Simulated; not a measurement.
# F12Yb4, PBE: a self-consistent calculation at fixed positions

Program: an electronic-structure code (development build), plane waves with its own PAW datasets. The cell matches entry 1532778 of the Crystallography Open Database, at 1.031 times its volume per atom.

## Input

Lengths are in Å, energies in eV and positions fractional. Keys for the starting density, mixing and convergence are left out.

```yaml
crystal:
  lattice:
    - [6.282152, 0.0, 0.0]
    - [0.0, 6.855002, 0.0]
    - [0.0, 0.0, 4.476715]
  atoms:
    - { symbol: F, position: [0.0269, 0.25, 0.901] }
    - { symbol: F, position: [0.4731, 0.75, 0.401] }
    - { symbol: F, position: [0.5269, 0.25, 0.599] }
    - { symbol: F, position: [0.9731, 0.75, 0.099] }
    - { symbol: F, position: [0.1646, 0.0633, 0.3675] }
    - { symbol: F, position: [0.3354, 0.9367, 0.8675] }
    - { symbol: F, position: [0.6646, 0.4367, 0.1325] }
    - { symbol: F, position: [0.8354, 0.5633, 0.6325] }
    - { symbol: F, position: [0.8354, 0.9367, 0.6325] }
    - { symbol: F, position: [0.6646, 0.0633, 0.1325] }
    - { symbol: F, position: [0.3354, 0.5633, 0.8675] }
    - { symbol: F, position: [0.1646, 0.4367, 0.3675] }
    - { symbol: Yb, position: [0.36724, 0.25, 0.05376] }
    - { symbol: Yb, position: [0.13276, 0.75, 0.55376] }
    - { symbol: Yb, position: [0.86724, 0.25, 0.44624] }
    - { symbol: Yb, position: [0.63276, 0.75, 0.94624] }
kpoints:
  mp_grid: { grid: [3, 3, 4], shift: [0.5, 0.5, 0.5] }
magnetization:
  spin_polarized: false
scf:
  occupations: { method: fermi_dirac }
  lower_state_search: "off"
hamiltonian:
  pseudopotentials: { kind: paw }
  xc: pbe
basis:
  ecutwfc: 420
```

## Result

- Free energy: -64904.3908 eV per cell, -4056.5244 eV per atom (its zero depends on the PAW datasets)
- Energy extrapolated to zero smearing: -64903.7395 eV per cell
- Valence electrons: 180
- k-points at the start of the run: 8
- Spin: not polarised

Electrons near each atom are the smooth valence density's integral over a sphere (radii in Å: F 0.96, Yb 1.40). The spheres may overlap, only waves up to 11 Å⁻¹ are summed, and the values aren't ionic charges.

| Atom | Electrons |
|---|---|
| F 1 | 6.73 |
| F 2 | 6.73 |
| F 3 | 6.73 |
| F 4 | 6.73 |
| F 5 | 6.75 |
| F 6 | 6.75 |
| F 7 | 6.75 |
| F 8 | 6.75 |
| F 9 | 6.75 |
| F 10 | 6.75 |
| F 11 | 6.75 |
| F 12 | 6.75 |
| Yb 13 | 21.90 |
| Yb 14 | 21.90 |
| Yb 15 | 21.90 |
| Yb 16 | 21.90 |

Long-wave Fourier components of the smooth valence density, as its integral over the cell times exp(-iG·r), in electrons:

| h k l | d, Å | Re | Im |
|---|---|---|---|
| 0 1 1 | 3.748 | -23.8 | 0.00 |
| 0 1 -1 | 3.748 | 23.8 | 0.00 |
| 1 0 1 | 3.646 | -42.7 | 0.00 |
| 1 0 -1 | 3.646 | -42.7 | 0.00 |
| 0 2 0 | 3.428 | -60.3 | 0.00 |
| 1 1 1 | 3.219 | -40.2 | 0.00 |
| 1 1 -1 | 3.219 | -40.2 | 0.00 |
| 1 -1 1 | 3.219 | 40.2 | 0.00 |
| 1 -1 -1 | 3.219 | 40.2 | 0.00 |
| 2 0 0 | 3.141 | -6.65 | 0.00 |
| 2 1 0 | 2.856 | 41.1 | 0.00 |
| 2 -1 0 | 2.856 | -41.1 | 0.00 |
| 2 0 1 | 2.571 | -2.81 | 0.00 |
| 2 0 -1 | 2.571 | 2.81 | 0.00 |

This state isn't known to be the ground state.
